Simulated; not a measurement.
# BAg, PBE: a self-consistent calculation at fixed positions

Program: an electronic-structure code (development build), plane waves with its own PAW datasets. The cell is a known structure type with other elements put in, at an estimated volume. It was generated, and needn't be a real material.

## Input

Lengths are in Å, energies in eV and positions fractional. Keys for the starting density, mixing and convergence are left out.

```yaml
crystal:
  lattice:
    - [2.947191, 0.0, 0.0]
    - [0.0, 2.947191, 0.0]
    - [0.0, 0.0, 2.947191]
  atoms:
    - { symbol: B, position: [0.0, 0.0, 0.0] }
    - { symbol: Ag, position: [0.5, 0.5, 0.5] }
kpoints:
  mp_grid: { grid: [6, 6, 6], shift: [0.0, 0.0, 0.0] }
magnetization:
  spin_polarized: false
scf:
  occupations: { method: fermi_dirac }
  lower_state_search: "off"
hamiltonian:
  pseudopotentials: { kind: paw }
  xc: pbe
basis:
  ecutwfc: 420
```

## Result

- Free energy: -7743.6913 eV per cell, -3871.8456 eV per atom (its zero depends on the PAW datasets)
- Energy extrapolated to zero smearing: -7743.6710 eV per cell
- Valence electrons: 22
- k-points at the start of the run: 20
- Spin: not polarised

Electrons near each atom are the smooth valence density's integral over a sphere (radii in Å: B 1.15, Ag 1.40). The spheres may overlap, only waves up to 11 Å⁻¹ are summed, and the values aren't ionic charges.

| Atom | Electrons |
|---|---|
| B 1 | 2.32 |
| Ag 2 | 18.18 |

Long-wave Fourier components of the smooth valence density, as its integral over the cell times exp(-iG·r), in electrons:

| h k l | d, Å | Re | Im |
|---|---|---|---|
| 0 0 1 | 2.947 | -11.2 | 0.00 |
| 0 1 0 | 2.947 | -11.2 | 0.00 |
| 1 0 0 | 2.947 | -11.2 | 0.00 |
| 0 1 1 | 2.084 | 9.25 | 0.00 |
| 0 1 -1 | 2.084 | 9.25 | 0.00 |
| 1 0 1 | 2.084 | 9.25 | 0.00 |
| 1 0 -1 | 2.084 | 9.25 | 0.00 |
| 1 1 0 | 2.084 | 9.25 | 0.00 |
| 1 -1 0 | 2.084 | 9.25 | 0.00 |
| 1 1 1 | 1.702 | -6.35 | 0.00 |
| 1 1 -1 | 1.702 | -6.35 | 0.00 |
| 1 -1 1 | 1.702 | -6.35 | 0.00 |
| 1 -1 -1 | 1.702 | -6.35 | 0.00 |
| 0 0 2 | 1.474 | 4.87 | 0.00 |

This state isn't known to be the ground state.
